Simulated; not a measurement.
# YPd2Si2, LDA with spin-orbit coupling: a self-consistent calculation at fixed positions

Program: an electronic-structure code (development build), plane waves with its own PAW datasets. The cell is strained, with displaced atoms. It was generated, and needn't be a real material.

## Input

Lengths are in Å, energies in eV and positions fractional. Keys for the starting density, mixing and convergence are left out.

```yaml
crystal:
  lattice:
    - [0.001769, 4.217477, 0.000652]
    - [4.210677, 0.001769, 0.00049]
    - [2.105639, 2.108845, -5.026683]
  atoms:
    - { symbol: "Y", position: [0.013962, 0.944541, 0.020925] }
    - { symbol: Pd, position: [0.794515, 0.206468, 0.504471], spin: 1, spin_axis: [0.36033, 0.36088, -0.86019] }
    - { symbol: Pd, position: [0.292437, 0.832985, 0.510501], spin: 1, spin_axis: [0.36033, 0.36088, -0.86019] }
    - { symbol: Si, position: [0.391187, 0.349498, 0.224529] }
    - { symbol: Si, position: [0.614668, 0.661378, 0.71127] }
kpoints:
  mp_grid: { grid: [5, 5, 4], shift: [0.0, 0.5, 0.0] }
magnetization:
  noncollinear: true
  spin_orbit: true
scf:
  occupations: { method: fermi_dirac, width: 0.0544 }
hamiltonian:
  pseudopotentials: { kind: paw_fr }
  xc: lda
basis:
  ecutwfc: 420
```

## Result

- Free energy: -18659.4791 eV per cell, -3731.8958 eV per atom (its zero depends on the PAW datasets)
- Energy extrapolated to zero smearing: -18659.4667 eV per cell
- Valence electrons: 55
- k-points at the start of the run: 100
- Spin: spinor wavefunctions, with every site's spin moment under 0.01 μB

Electrons near each atom are the smooth valence density's integral over a sphere (radii in Å: Y 1.40, Pd 1.40, Si 1.40). The spheres may overlap, only waves up to 11 Å⁻¹ are summed, and the values aren't ionic charges.

| Atom | Electrons |
|---|---|
| Y 1 | 8.81 |
| Pd 2 | 17.72 |
| Pd 3 | 17.90 |
| Si 4 | 3.76 |
| Si 5 | 4.20 |

Long-wave Fourier components of the smooth valence density, as its integral over the cell times exp(-iG·r), in electrons:

| h k l | d, Å | Re | Im |
|---|---|---|---|
| 0 0 1 | 5.027 | -22.7 | 0.34 |
| 1 0 0 | 3.890 | 3.97 | -0.59 |
| 1 0 1 | 3.889 | 4.63 | -2.00 |
| 0 1 0 | 3.884 | 14.8 | 1.06 |
| 0 1 1 | 3.884 | -7.43 | 2.89 |
| 1 1 1 | 2.981 | -12.0 | 10.2 |
| 1 -1 0 | 2.978 | -14.4 | 1.09 |
| 1 0 -1 | 2.624 | 4.78 | 0.15 |
| 1 0 2 | 2.623 | 4.48 | -0.85 |
| 0 1 -1 | 2.623 | -2.62 | 2.36 |
| 0 1 2 | 2.622 | 13.6 | -1.20 |
| 1 1 0 | 2.565 | 21.1 | -6.14 |
| 1 1 2 | 2.564 | 20.4 | -8.66 |
| 1 -1 -1 | 2.563 | 22.6 | -3.25 |

This state isn't known to be the ground state.
